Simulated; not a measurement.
# Rh2Lu2, PBE: a self-consistent calculation at fixed positions

Program: an electronic-structure code (development build), plane waves with its own PAW datasets. The cell is a known structure type with other elements put in, at an estimated volume. It was generated, and needn't be a real material.

## Input

Lengths are in Å, energies in eV and positions fractional. Keys for the starting density, mixing and convergence are left out.

```yaml
crystal:
  lattice:
    - [3.26442665, 3.26442665, 0.0]
    - [3.26442665, -3.26442665, 0.0]
    - [0.0, 0.0, 3.26442665]
  atoms:
    - { symbol: Rh, position: [0.0, 0.0, 0.0] }
    - { symbol: Rh, position: [0.5, 0.5, 0.0] }
    - { symbol: Lu, position: [0.0, 0.5, 0.5] }
    - { symbol: Lu, position: [0.5, 0.0, 0.5] }
kpoints:
  mp_grid: { grid: [4, 4, 6], shift: [0.0, 0.0, 0.5] }
magnetization:
  spin_polarized: false
scf:
  occupations: { method: fermi_dirac, width: 0.0691 }
hamiltonian:
  pseudopotentials: { kind: paw }
  xc: pbe
basis:
  ecutwfc: 420
```

## Result

- Free energy: -42274.1373 eV per cell, -10568.5343 eV per atom (its zero depends on the PAW datasets)
- Energy extrapolated to zero smearing: -42274.1220 eV per cell
- Valence electrons: 84
- k-points at the start of the run: 18
- Spin: not polarised

Electrons near each atom are the smooth valence density's integral over a sphere (radii in Å: Rh 1.40, Lu 1.40). The spheres may overlap, only waves up to 11 Å⁻¹ are summed, and the values aren't ionic charges.

| Atom | Electrons |
|---|---|
| Rh 1 | 16.40 |
| Rh 2 | 16.40 |
| Lu 3 | 23.16 |
| Lu 4 | 23.16 |

Long-wave Fourier components of the smooth valence density, as its integral over the cell times exp(-iG·r), in electrons:

| h k l | d, Å | Re | Im |
|---|---|---|---|
| 0 0 1 | 3.264 | -13.1 | 0.00 |
| 1 1 0 | 3.264 | -13.1 | 0.00 |
| 1 -1 0 | 3.264 | -13.1 | 0.00 |
| 0 2 0 | 2.308 | 44.9 | 0.00 |
| 1 1 1 | 2.308 | 44.9 | 0.00 |
| 1 1 -1 | 2.308 | 44.9 | 0.00 |
| 1 -1 1 | 2.308 | 44.9 | 0.00 |
| 1 -1 -1 | 2.308 | 44.9 | 0.00 |
| 2 0 0 | 2.308 | 44.9 | 0.00 |
| 0 2 1 | 1.885 | -11.6 | 0.00 |
| 0 2 -1 | 1.885 | -11.6 | 0.00 |
| 2 0 1 | 1.885 | -11.6 | 0.00 |
| 2 0 -1 | 1.885 | -11.6 | 0.00 |
| 0 0 2 | 1.632 | 28.6 | 0.00 |

This state isn't known to be the ground state.
